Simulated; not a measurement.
# Sn6Ta3, a composed functional: a self-consistent calculation at fixed positions

Program: an electronic-structure code (development build), plane waves with its own PAW datasets. The cell is a known structure type with other elements put in, at an estimated volume. It was generated, and needn't be a real material.

## Input

Lengths are in Å, energies in eV and positions fractional. Keys for the starting density, mixing and convergence are left out.

```yaml
crystal:
  lattice:
    - [2.739984, 4.745789, 0.0]
    - [-2.739984, 4.745789, 0.0]
    - [0.0, 0.0, 7.52521]
  atoms:
    - { symbol: Sn, position: [0.16667, 0.16663, 0.5] }
    - { symbol: Sn, position: [0.83337, 0.3333, 0.83333] }
    - { symbol: Sn, position: [0.6667, 0.16667, 0.16667] }
    - { symbol: Sn, position: [0.83333, 0.83337, 0.5] }
    - { symbol: Sn, position: [0.16663, 0.6667, 0.83333] }
    - { symbol: Sn, position: [0.3333, 0.83333, 0.16667] }
    - { symbol: Ta, position: [0.5, 0.5, 0.5] }
    - { symbol: Ta, position: [0.5, 0.0, 0.83333] }
    - { symbol: Ta, position: [0.0, 0.5, 0.16667] }
kpoints:
  mp_grid: { grid: [2, 2, 2], shift: [0, 0, 0] }
magnetization:
  spin_polarized: false
scf:
  occupations: { method: fermi_dirac }
hamiltonian:
  pseudopotentials: { kind: paw }
  xc:
    exchange: hjs_pbesol
    correlation: pbesol
    exx: { coeff: 0.3, omega: 0.151 }
basis:
  ecutwfc: 420
```

## Result

The hybrid ran on the mesh above. Its free energy and density were then corrected to a 4×4×3 mesh, by adding the change that a PBEsol run showed between the two meshes.

- Free energy: -65412.0443 eV per cell, -7268.0049 eV per atom (its zero depends on the PAW datasets)
- Valence electrons: 123
- k-points at the start of the run: 4
- Spin: not polarised

Electrons near each atom are the smooth valence density's integral over a sphere (radii in Å: Sn 1.40, Ta 1.40). The spheres may overlap, only waves up to 11 Å⁻¹ are summed, and the values aren't ionic charges.

| Atom | Electrons |
|---|---|
| Sn 1 | 12.35 |
| Sn 2 | 12.35 |
| Sn 3 | 12.35 |
| Sn 4 | 12.35 |
| Sn 5 | 12.35 |
| Sn 6 | 12.35 |
| Ta 7 | 10.91 |
| Ta 8 | 10.91 |
| Ta 9 | 10.91 |

Long-wave Fourier components of the smooth valence density, as the integral over the cell of the density times exp(-iG·r), in electrons:

| h k l | d, Å | Re | Im |
|---|---|---|---|
| 1 1 0 | 4.746 | 1.38 | 0.00 |
| 0 1 0 | 4.746 | 1.38 | 0.00 |
| 1 0 0 | 4.746 | 1.38 | 0.00 |
| 0 1 1 | 4.014 | -1.43 | -2.48 |
| 0 1 -1 | 4.014 | -1.43 | 2.48 |
| 1 0 1 | 4.014 | -1.43 | 2.48 |
| 1 0 -1 | 4.014 | -1.43 | -2.48 |
| 1 1 1 | 4.014 | 2.86 | 0.00 |
| 1 1 -1 | 4.014 | 2.86 | 0.00 |
| 0 1 2 | 2.948 | 1.73 | -3.00 |
| 0 1 -2 | 2.948 | 1.73 | 3.00 |
| 1 0 2 | 2.948 | 1.73 | 3.00 |
| 1 0 -2 | 2.948 | 1.73 | -3.00 |
| 1 1 2 | 2.948 | -3.46 | 0.00 |

This state isn't known to be the ground state.
